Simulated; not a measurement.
# Fe2Cl2O2, PBE0: a self-consistent calculation at fixed positions

Program: an electronic-structure code (development build), plane waves with its own PAW datasets. The cell is strained, with displaced atoms. It was generated, and needn't be a real material.

## Input

Lengths are in Å, energies in eV and positions fractional. Keys for the starting density, mixing and convergence are left out.

```yaml
crystal:
  lattice:
    - [3.851385, -0.016392, -0.119901]
    - [-0.03344, 7.696478, -0.237163]
    - [-0.105512, -0.102306, 3.383539]
  atoms:
    - { symbol: Fe, position: [0.974278, 0.112986, 0.508329], spin: 4.0 }
    - { symbol: Fe, position: [0.51795, 0.880954, 0.996341], spin: 4.0 }
    - { symbol: Cl, position: [0.039098, 0.295431, 0.06319] }
    - { symbol: Cl, position: [0.506361, 0.700414, 0.470475] }
    - { symbol: O, position: [0.018868, 0.893146, 0.972331] }
    - { symbol: O, position: [0.516219, 0.096127, 0.485715] }
kpoints:
  mp_grid: { grid: [5, 3, 5], shift: [0, 0, 0] }
magnetization:
  spin_polarized: true
scf:
  occupations: { method: fermi_dirac }
hamiltonian:
  pseudopotentials: { kind: paw }
  xc: pbe0
basis:
  ecutwfc: 420
```

## Result

- Free energy: -12255.2244 eV per cell, -2042.5374 eV per atom (its zero depends on the PAW datasets)
- Energy extrapolated to zero smearing: -12255.2244 eV per cell
- Valence electrons: 58
- k-points at the start of the run: 38
- Spin: collinear
- Total spin moment of the cell: about 10.0 μB

Electrons near each atom are the smooth valence density's integral over a sphere (radii in Å: Fe 1.40, Cl 1.28, O 0.95). The spheres may overlap, only waves up to 11 Å⁻¹ are summed, and the values aren't ionic charges. The spin moments are the program's own, from other spheres that don't overlap.

| Atom | Electrons | Spin moment, μB |
|---|---|---|
| Fe 1 | 15.89 | 3.69 |
| Fe 2 | 15.74 | 3.88 |
| Cl 3 | 6.39 | 0.20 |
| Cl 4 | 6.40 | 0.21 |
| O 5 | 5.70 | 0.45 |
| O 6 | 5.74 | 0.44 |

Long-wave Fourier components of the smooth valence density, as its integral over the cell times exp(-iG·r), in electrons:

| h k l | d, Å | Re | Im |
|---|---|---|---|
| 0 1 0 | 7.685 | 27.7 | 0.69 |
| 1 0 0 | 3.846 | -0.19 | 2.44 |
| 0 2 0 | 3.843 | -1.96 | 0.11 |
| 1 -1 0 | 3.455 | 0.31 | 20.4 |
| 1 1 0 | 3.423 | 0.07 | -15.0 |
| 0 0 1 | 3.374 | -0.30 | -1.07 |
| 0 1 -1 | 3.162 | 0.92 | 12.2 |
| 0 1 1 | 3.022 | -1.58 | 15.1 |
| 1 -2 0 | 2.734 | -1.62 | 10.5 |
| 1 2 0 | 2.703 | 2.07 | -8.62 |
| 1 0 -1 | 2.619 | -6.70 | -2.97 |
| 0 2 -1 | 2.616 | -0.78 | 29.6 |
| 0 3 0 | 2.562 | -10.3 | -0.79 |
| 1 1 -1 | 2.510 | -11.0 | -2.35 |

This state isn't known to be the ground state. A hybrid can settle in a wrong state on a partly filled d or f shell, so these values are doubtful.
